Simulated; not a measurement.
# Pt4Zn4, revPBE: a self-consistent calculation at fixed positions

Program: an electronic-structure code (development build), plane waves with its own PAW datasets. The cell is strained, with displaced atoms. It was generated, and needn't be a real material.

## Input

Lengths are in Å, energies in eV and positions fractional. Keys for the starting density, mixing and convergence are left out.

```yaml
crystal:
  lattice:
    - [2.886717, 2.857896, -3.467768]
    - [-2.842768, 2.886582, 3.527034]
    - [2.882713, 0.058292, 3.512064]
  atoms:
    - { symbol: Pt, position: [0.97044, 0.987554, 0.992978] }
    - { symbol: Pt, position: [0.502605, 0.495471, 0.995745] }
    - { symbol: Pt, position: [0.759469, 0.279927, 0.506575] }
    - { symbol: Pt, position: [0.228934, 0.707674, 0.500411] }
    - { symbol: Zn, position: [0.26273, 0.259382, 0.478329] }
    - { symbol: Zn, position: [0.745953, 0.769609, 0.519905] }
    - { symbol: Zn, position: [0.523239, 0.025786, 0.021032] }
    - { symbol: Zn, position: [0.020228, 0.520128, 0.975553] }
kpoints:
  mp_grid: { grid: [4, 4, 4], shift: [0.5, 0.0, 0.0] }
magnetization:
  spin_polarized: false
scf:
  occupations: { method: fermi_dirac }
  lower_state_search: "off"
hamiltonian:
  pseudopotentials: { kind: paw }
  xc: revpbe
basis:
  ecutwfc: 420
```

## Result

- Free energy: -63426.4404 eV per cell, -7928.3051 eV per atom (its zero depends on the PAW datasets)
- Energy extrapolated to zero smearing: -63426.4094 eV per cell
- Valence electrons: 120
- k-points at the start of the run: 32
- Spin: not polarised

Electrons near each atom are the smooth valence density's integral over a sphere (radii in Å: Pt 1.40, Zn 1.40). The spheres may overlap, only waves up to 11 Å⁻¹ are summed, and the values aren't ionic charges.

| Atom | Electrons |
|---|---|
| Pt 1 | 17.07 |
| Pt 2 | 17.10 |
| Pt 3 | 17.13 |
| Pt 4 | 17.13 |
| Zn 5 | 11.47 |
| Zn 6 | 11.55 |
| Zn 7 | 11.45 |
| Zn 8 | 11.62 |

Long-wave Fourier components of the smooth valence density, as its integral over the cell times exp(-iG·r), in electrons:

| h k l | d, Å | Re | Im |
|---|---|---|---|
| 0 1 0 | 4.823 | -6.04 | 0.05 |
| 1 0 0 | 4.817 | 1.49 | 3.27 |
| 0 0 1 | 4.455 | -0.04 | 1.74 |
| 1 -1 0 | 4.433 | 0.04 | 2.08 |
| 1 -1 -1 | 3.504 | 13.3 | -0.61 |
| 0 1 1 | 3.502 | 2.62 | -1.72 |
| 1 0 -1 | 3.420 | 0.99 | -0.35 |
| 1 0 1 | 3.139 | -3.91 | 5.08 |
| 0 1 -1 | 3.082 | 6.62 | 2.58 |
| 1 -1 1 | 2.873 | 8.75 | -0.57 |
| 1 1 0 | 2.872 | 8.03 | 10.9 |
| 1 -2 0 | 2.629 | 8.54 | 0.57 |
| 2 -1 0 | 2.627 | -1.87 | 3.26 |
| 1 -2 -1 | 2.474 | -9.70 | -2.17 |

This state isn't known to be the ground state.
